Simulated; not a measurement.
# Ag2S4Fe2, a composed functional: a self-consistent calculation at fixed positions

Program: an electronic-structure code (development build), plane waves with its own PAW datasets. The cell matches entry 1509337 of the Crystallography Open Database, at 1.002 times its volume per atom.

## Input

Lengths are in Å, energies in eV and positions fractional. Keys for the starting density, mixing and convergence are left out.

```yaml
crystal:
  lattice:
    - [-2.83197634, 2.83197634, 5.15359652]
    - [2.83197634, -2.83197634, 5.15359652]
    - [2.83197634, 2.83197634, -5.15359652]
  atoms:
    - { symbol: Ag, position: [0.0, 0.0, 0.0] }
    - { symbol: Ag, position: [0.75, 0.25, 0.5] }
    - { symbol: S, position: [0.375, 0.415, 0.54] }
    - { symbol: S, position: [0.585, 0.125, 0.96] }
    - { symbol: S, position: [0.875, 0.835, 0.46] }
    - { symbol: S, position: [0.165, 0.625, 0.04] }
    - { symbol: Fe, position: [0.5, 0.5, 0.0] }
    - { symbol: Fe, position: [0.25, 0.75, 0.5] }
kpoints:
  mp_grid: { grid: [4, 4, 5], shift: [0.5, 0.5, 0.5] }
magnetization:
  spin_polarized: false
scf:
  occupations: { method: fermi_dirac, width: 0.0149 }
  lower_state_search: "off"
hamiltonian:
  pseudopotentials: { kind: paw }
  xc: { exchange: rpbe, correlation: vwn5 }
basis:
  ecutwfc: 420
```

## Result

- Free energy: -28022.8766 eV per cell, -3502.8596 eV per atom (its zero depends on the PAW datasets)
- Energy extrapolated to zero smearing: -28022.8739 eV per cell
- Valence electrons: 94
- k-points at the start of the run: 26
- Spin: not polarised

Electrons near each atom are the smooth valence density's integral over a sphere (radii in Å: Ag 1.40, S 1.32, Fe 1.40). The spheres may overlap, only waves up to 11 Å⁻¹ are summed, and the values aren't ionic charges.

| Atom | Electrons |
|---|---|
| Ag 1 | 18.07 |
| Ag 2 | 18.07 |
| S 3 | 5.46 |
| S 4 | 5.46 |
| S 5 | 5.46 |
| S 6 | 5.46 |
| Fe 7 | 15.82 |
| Fe 8 | 15.82 |

Long-wave Fourier components of the smooth valence density, as its integral over the cell times exp(-iG·r), in electrons:

| h k l | d, Å | Re | Im |
|---|---|---|---|
| 0 1 0 | 4.964 | 0.65 | -0.65 |
| 0 1 -1 | 4.964 | 0.65 | 0.64 |
| 1 0 0 | 4.964 | 0.65 | 0.65 |
| 1 0 -1 | 4.964 | 0.64 | -0.65 |
| 0 2 -1 | 3.162 | 49.7 | -11.2 |
| 1 1 0 | 3.162 | 49.7 | 11.2 |
| 1 1 -2 | 3.162 | 49.7 | 11.2 |
| 2 0 -1 | 3.162 | 49.7 | -11.2 |
| 2 1 -2 | 2.938 | 2.12 | 2.12 |
| 1 2 -2 | 2.938 | 2.12 | -2.12 |
| 1 2 -1 | 2.938 | 2.12 | 2.12 |
| 2 1 -1 | 2.938 | 2.12 | -2.12 |
| 1 -1 1 | 2.832 | 37.5 | 0.00 |
| 1 -1 -1 | 2.832 | 37.5 | 0.00 |

This state isn't known to be the ground state.
